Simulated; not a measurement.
# SrSnHGaF2Pb, a composed functional: a self-consistent calculation at fixed positions

Program: an electronic-structure code (development build), plane waves with its own PAW datasets. The cell is a stack of two films. It was generated, and needn't be a real material.

## Input

Lengths are in Å, energies in eV and positions fractional. Keys for the starting density, mixing and convergence are left out.

```yaml
crystal:
  lattice:
    - [4.506255, 0.070859, -0.134906]
    - [-2.191761, 3.657335, 0.084338]
    - [-0.295837, 0.042754, 9.436013]
  atoms:
    - { symbol: Sr, position: [0.423514, 0.956293, 0.441879] }
    - { symbol: Sn, position: [0.737471, 0.66157, 0.127433] }
    - { symbol: H, position: [0.092128, 0.310566, 0.426831] }
    - { symbol: Ga, position: [0.096745, 0.32934, 0.221478] }
    - { symbol: F, position: [0.895616, 0.935486, 0.754582] }
    - { symbol: F, position: [0.593825, 0.252394, 0.927181] }
    - { symbol: Pb, position: [0.563035, 0.18354, 0.673802] }
kpoints:
  mp_grid: { grid: [5, 5, 2], shift: [0.5, 0.0, 0.0] }
magnetization:
  spin_polarized: false
scf:
  occupations: { method: fermi_dirac, width: 0.0667 }
  lower_state_search: "off"
hamiltonian:
  pseudopotentials: { kind: paw }
  xc: { exchange: r2scan, correlation: pbe }
basis:
  ecutwfc: 500
```

## Result

- Free energy: -26934.1470 eV per cell, -3847.7353 eV per atom (its zero depends on the PAW datasets)
- Energy extrapolated to zero smearing: -26934.1284 eV per cell
- Valence electrons: 66
- k-points at the start of the run: 26
- Spin: not polarised

Electrons near each atom are the smooth valence density's integral over a sphere (radii in Å: Sr 1.40, Sn 1.40, H 0.66, Ga 1.40, F 0.96, Pb 1.40). The spheres may overlap, only waves up to 11 Å⁻¹ are summed, and the values aren't ionic charges.

| Atom | Electrons |
|---|---|
| Sr 1 | 8.33 |
| Sn 2 | 12.14 |
| H 3 | 0.63 |
| Ga 4 | 12.11 |
| F 5 | 6.67 |
| F 6 | 6.66 |
| Pb 7 | 12.02 |

Long-wave Fourier components of the smooth valence density, as its integral over the cell times exp(-iG·r), in electrons:

| h k l | d, Å | Re | Im |
|---|---|---|---|
| 0 0 1 | 9.423 | 2.56 | -3.85 |
| 0 0 2 | 4.711 | -13.5 | -12.5 |
| 1 0 0 | 3.898 | -5.65 | 11.3 |
| 1 -1 0 | 3.786 | 0.05 | -4.55 |
| 0 1 0 | 3.691 | 4.51 | -11.9 |
| 1 0 -1 | 3.664 | 12.6 | 20.6 |
| 1 -1 -1 | 3.585 | -1.51 | 3.90 |
| 1 0 1 | 3.543 | -3.73 | -0.79 |
| 0 1 1 | 3.449 | -5.73 | 16.3 |
| 1 -1 1 | 3.446 | 23.1 | -8.58 |
| 0 1 -1 | 3.425 | -14.4 | -13.2 |
| 0 0 3 | 3.141 | -5.17 | -3.32 |
| 1 0 -2 | 3.076 | -21.1 | 1.47 |
| 1 -1 -2 | 3.037 | -7.54 | -1.82 |

This state isn't known to be the ground state.
